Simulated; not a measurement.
# Tb2Al3Si2, PBE: a self-consistent calculation at fixed positions

Program: an electronic-structure code (development build), plane waves with its own PAW datasets. The cell is strained, with displaced atoms. It was generated, and needn't be a real material.

## Input

Lengths are in Å, energies in eV and positions fractional. Keys for the starting density, mixing and convergence are left out.

```yaml
crystal:
  lattice:
    - [0.063835, 4.019471, 0.062964]
    - [4.978797, -1.929311, -0.027463]
    - [1.247031, -0.08084, -6.476179]
  atoms:
    - { symbol: Tb, position: [0.602067, 0.172735, 0.671758] }
    - { symbol: Tb, position: [0.377392, 0.753756, 0.329874] }
    - { symbol: Al, position: [0.982379, 0.999426, 0.970411] }
    - { symbol: Al, position: [0.317101, 0.613452, 0.851905] }
    - { symbol: Al, position: [0.643685, 0.356995, 0.151126] }
    - { symbol: Si, position: [0.113631, 0.22197, 0.358287] }
    - { symbol: Si, position: [0.907891, 0.789072, 0.672955] }
kpoints:
  mp_grid: { grid: [5, 4, 3], shift: [0.0, 0.0, 0.5] }
magnetization:
  spin_polarized: false
scf:
  occupations: { method: fermi_dirac }
  lower_state_search: "off"
hamiltonian:
  pseudopotentials: { kind: paw }
  xc: pbe
basis:
  ecutwfc: 420
```

## Result

- Free energy: -22763.7102 eV per cell, -3251.9586 eV per atom (its zero depends on the PAW datasets)
- Energy extrapolated to zero smearing: -22762.9361 eV per cell
- Valence electrons: 55
- k-points at the start of the run: 31
- Spin: not polarised

Electrons near each atom are the smooth valence density's integral over a sphere (radii in Å: Tb 1.40, Al 1.40, Si 1.40). The spheres may overlap, only waves up to 11 Å⁻¹ are summed, and the values aren't ionic charges.

| Atom | Electrons |
|---|---|
| Tb 1 | 17.14 |
| Tb 2 | 17.00 |
| Al 3 | 2.20 |
| Al 4 | 2.26 |
| Al 5 | 2.19 |
| Si 6 | 3.56 |
| Si 7 | 3.67 |

Long-wave Fourier components of the smooth valence density, as its integral over the cell times exp(-iG·r), in electrons:

| h k l | d, Å | Re | Im |
|---|---|---|---|
| 0 0 1 | 6.475 | -14.7 | 0.81 |
| 0 1 0 | 4.918 | 8.01 | 1.50 |
| 0 1 1 | 4.331 | 15.4 | 5.45 |
| 1 0 0 | 3.768 | -17.8 | -1.57 |
| 1 -1 0 | 3.671 | -18.5 | 3.68 |
| 0 1 -1 | 3.602 | -21.2 | -6.06 |
| 1 -1 -1 | 3.338 | -3.85 | 0.27 |
| 1 0 1 | 3.319 | -6.63 | 0.48 |
| 0 0 2 | 3.237 | -14.4 | 0.62 |
| 1 0 -1 | 3.197 | 22.2 | 1.36 |
| 1 -1 1 | 3.066 | 20.6 | -3.54 |
| 0 1 2 | 2.975 | -19.7 | -5.10 |
| 1 1 0 | 2.588 | 8.48 | 2.82 |
| 1 -1 -2 | 2.557 | 19.4 | -2.86 |

This state isn't known to be the ground state.
